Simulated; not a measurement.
# Se6B2Tl2, PBEsol: a self-consistent calculation at fixed positions

Program: an electronic-structure code (development build), plane waves with its own PAW datasets. The cell is strained, with displaced atoms. It was generated, and needn't be a real material.

## Input

Lengths are in Å, energies in eV and positions fractional. Keys for the starting density, mixing and convergence are left out.

```yaml
crystal:
  lattice:
    - [-2.914995, 0.040102, 6.503293]
    - [6.123372, 0.084735, -0.084807]
    - [1.687388, 6.06099, 3.283842]
  atoms:
    - { symbol: Se, position: [0.075991, 0.092994, 0.866599] }
    - { symbol: Se, position: [0.946081, 0.462344, 0.134373] }
    - { symbol: B, position: [0.734819, 0.815392, 0.046149] }
    - { symbol: B, position: [0.769014, 0.348615, 0.96018] }
    - { symbol: Se, position: [0.514121, 0.95732, 0.103451] }
    - { symbol: Se, position: [0.621766, 0.573201, 0.893799] }
    - { symbol: Se, position: [0.696155, 0.587274, 0.330437] }
    - { symbol: Se, position: [0.026447, 0.409997, 0.665934] }
    - { symbol: Tl, position: [0.108566, 0.076205, 0.359836] }
    - { symbol: Tl, position: [0.452421, 0.924365, 0.65722] }
kpoints:
  mp_grid: { grid: [3, 4, 3], shift: [0.5, 0.0, 0.0] }
magnetization:
  spin_polarized: false
scf:
  occupations: { method: fermi_dirac }
  lower_state_search: "off"
hamiltonian:
  pseudopotentials: { kind: paw }
  xc: pbesol
basis:
  ecutwfc: 420
```

## Result

- Free energy: -55443.8055 eV per cell, -5544.3806 eV per atom (its zero depends on the PAW datasets)
- Energy extrapolated to zero smearing: -55443.8042 eV per cell
- Valence electrons: 128
- k-points at the start of the run: 19
- Spin: not polarised

Electrons near each atom are the smooth valence density's integral over a sphere (radii in Å: Se 1.40, B 1.15, Tl 1.40). The spheres may overlap, only waves up to 11 Å⁻¹ are summed, and the values aren't ionic charges.

| Atom | Electrons |
|---|---|
| Se 1 | 15.16 |
| Se 2 | 15.03 |
| B 3 | 3.08 |
| B 4 | 2.93 |
| Se 5 | 15.22 |
| Se 6 | 15.13 |
| Se 7 | 15.09 |
| Se 8 | 15.08 |
| Tl 9 | 11.14 |
| Tl 10 | 11.14 |

Long-wave Fourier components of the smooth valence density, as its integral over the cell times exp(-iG·r), in electrons:

| h k l | d, Å | Re | Im |
|---|---|---|---|
| 0 0 1 | 5.995 | 19.4 | 0.58 |
| 1 0 1 | 5.749 | 7.87 | 15.8 |
| 1 0 0 | 5.629 | 8.90 | 15.1 |
| 1 -1 0 | 5.515 | 0.60 | 1.00 |
| 0 1 1 | 5.107 | 7.91 | 4.44 |
| 0 1 0 | 4.970 | -6.67 | -1.03 |
| 1 -1 -1 | 4.087 | 12.8 | -1.37 |
| 1 -1 1 | 4.031 | -14.0 | 2.37 |
| 1 1 1 | 3.537 | 0.37 | 0.96 |
| 1 0 2 | 3.438 | -15.2 | 3.90 |
| 2 -1 1 | 3.372 | -14.5 | -9.53 |
| 2 -1 0 | 3.363 | 14.2 | 11.0 |
| 1 0 -1 | 3.361 | -17.2 | 5.10 |
| 0 1 2 | 3.300 | 5.71 | 1.85 |

This state isn't known to be the ground state.
